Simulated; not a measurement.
# Ca2F, PBEsol: a self-consistent calculation at fixed positions

Program: an electronic-structure code (development build), plane waves with its own PAW datasets. The cell is a known structure type with other elements put in, at an estimated volume. It was generated, and needn't be a real material.

## Input

Lengths are in Å, energies in eV and positions fractional. Keys for the starting density, mixing and convergence are left out.

```yaml
crystal:
  lattice:
    - [1.862227, -3.225471, 0.0]
    - [-1.862227, 1.075154, 6.49374]
    - [-1.862227, -3.225471, 0.0]
  atoms:
    - { symbol: Ca, position: [0.53262, 0.79893, 0.73369] }
    - { symbol: Ca, position: [0.46738, 0.20107, 0.26631] }
    - { symbol: F, position: [0.0, 0.9999, 0.0] }
kpoints:
  mp_grid: { grid: [6, 3, 6], shift: [0.5, 0.0, 0.0] }
magnetization:
  spin_polarized: false
scf:
  occupations: { method: cold, width: 0.2879 }
  lower_state_search: "off"
hamiltonian:
  pseudopotentials: { kind: paw }
  xc: pbesol
basis:
  ecutwfc: 420
```

## Result

- Free energy: -4389.4978 eV per cell, -1463.1659 eV per atom (its zero depends on the PAW datasets)
- Energy extrapolated to zero smearing: -4389.4812 eV per cell
- Valence electrons: 27
- k-points at the start of the run: 33
- Spin: not polarised

Electrons near each atom are the smooth valence density's integral over a sphere (radii in Å: Ca 1.40, F 0.96). The spheres may overlap, only waves up to 11 Å⁻¹ are summed, and the values aren't ionic charges.

| Atom | Electrons |
|---|---|
| Ca 1 | 8.44 |
| Ca 2 | 8.44 |
| F 3 | 6.68 |

Long-wave Fourier components of the smooth valence density, as its integral over the cell times exp(-iG·r), in electrons:

| h k l | d, Å | Re | Im |
|---|---|---|---|
| 0 1 0 | 6.494 | 11.7 | 0.00 |
| 0 2 0 | 3.247 | -4.08 | 0.01 |
| 1 -1 0 | 3.182 | 4.24 | 0.00 |
| 0 0 1 | 3.182 | 4.23 | 0.00 |
| 1 0 1 | 3.182 | 4.23 | 0.00 |
| 1 0 0 | 3.062 | -5.51 | 0.00 |
| 0 1 1 | 3.062 | -5.52 | 0.00 |
| 1 -1 1 | 3.062 | -5.52 | 0.00 |
| 0 1 -1 | 2.689 | 14.4 | 0.00 |
| 1 1 1 | 2.689 | 14.4 | 0.00 |
| 1 -2 0 | 2.689 | 14.4 | -0.01 |
| 1 1 0 | 2.485 | 0.25 | 0.00 |
| 0 2 1 | 2.485 | 0.25 | 0.01 |
| 1 -2 1 | 2.485 | 0.25 | -0.01 |

This state isn't known to be the ground state.
